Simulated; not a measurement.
# Cs2Ge2Cd2Te6, PBE: a self-consistent calculation at fixed positions

Program: an electronic-structure code (development build), plane waves with its own PAW datasets. The cell is a known structure type with other elements put in, then strained and with its atoms displaced. It was generated, and needn't be a real material.

## Input

Lengths are in Å, energies in eV and positions fractional. Keys for the starting density, mixing and convergence are left out.

```yaml
crystal:
  lattice:
    - [4.373883, -0.142054, -0.027156]
    - [2.45505, -8.065912, -0.028632]
    - [0.071263, -0.020931, -11.330918]
  atoms:
    - { symbol: Cs, position: [0.275938, 0.466231, 0.271356] }
    - { symbol: Cs, position: [0.777505, 0.506888, 0.746764] }
    - { symbol: Ge, position: [0.007978, 0.997872, 0.500397] }
    - { symbol: Ge, position: [0.031517, 0.987952, 0.999509] }
    - { symbol: Cd, position: [0.505846, 0.057757, 0.749452] }
    - { symbol: Cd, position: [0.59915, 0.891049, 0.248952] }
    - { symbol: Te, position: [0.357376, 0.235989, 0.546575] }
    - { symbol: Te, position: [0.674734, 0.745662, 0.04495] }
    - { symbol: Te, position: [0.652043, 0.72498, 0.447259] }
    - { symbol: Te, position: [0.367423, 0.282048, 0.944347] }
    - { symbol: Te, position: [0.058643, 0.877539, 0.723138] }
    - { symbol: Te, position: [0.960513, 0.140845, 0.237102] }
kpoints:
  mp_grid: { grid: [4, 3, 2], shift: [0.5, 0.0, 0.5] }
magnetization:
  spin_polarized: false
scf:
  occupations: { method: fermi_dirac }
  lower_state_search: "off"
hamiltonian:
  pseudopotentials: { kind: paw }
  xc: pbe
basis:
  ecutwfc: 420
```

## Result

- Free energy: -78323.1501 eV per cell, -6526.9292 eV per atom (its zero depends on the PAW datasets)
- Energy extrapolated to zero smearing: -78323.0109 eV per cell
- Valence electrons: 182
- k-points at the start of the run: 12
- Spin: not polarised

Electrons near each atom are the smooth valence density's integral over a sphere (radii in Å: Cs 1.40, Ge 1.40, Cd 1.40, Te 1.40). The spheres may overlap, only waves up to 11 Å⁻¹ are summed, and the values aren't ionic charges.

| Atom | Electrons |
|---|---|
| Cs 1 | 6.72 |
| Cs 2 | 6.71 |
| Ge 3 | 12.58 |
| Ge 4 | 12.46 |
| Cd 5 | 18.99 |
| Cd 6 | 18.89 |
| Te 7 | 14.12 |
| Te 8 | 14.12 |
| Te 9 | 14.14 |
| Te 10 | 14.05 |
| Te 11 | 14.31 |
| Te 12 | 14.11 |

Long-wave Fourier components of the smooth valence density, as its integral over the cell times exp(-iG·r), in electrons:

| h k l | d, Å | Re | Im |
|---|---|---|---|
| 0 0 1 | 11.330 | -2.58 | 0.38 |
| 0 1 0 | 7.982 | 58.7 | 4.07 |
| 0 1 1 | 6.535 | 10.8 | 3.34 |
| 0 1 -1 | 6.516 | -14.9 | -4.75 |
| 0 0 2 | 5.665 | -5.39 | -3.18 |
| 0 1 2 | 4.627 | -12.0 | -9.77 |
| 0 1 -2 | 4.613 | -15.7 | 8.12 |
| 1 1 0 | 4.284 | -25.4 | 3.37 |
| 1 0 0 | 4.143 | -11.8 | 7.95 |
| 1 1 1 | 4.024 | -18.7 | 4.28 |
| 0 2 0 | 3.991 | -1.05 | 6.90 |
| 1 1 -1 | 3.990 | 18.2 | 0.00 |
| 1 0 1 | 3.905 | 17.6 | -1.49 |
| 1 0 -1 | 3.877 | -18.0 | 4.38 |

This state isn't known to be the ground state.
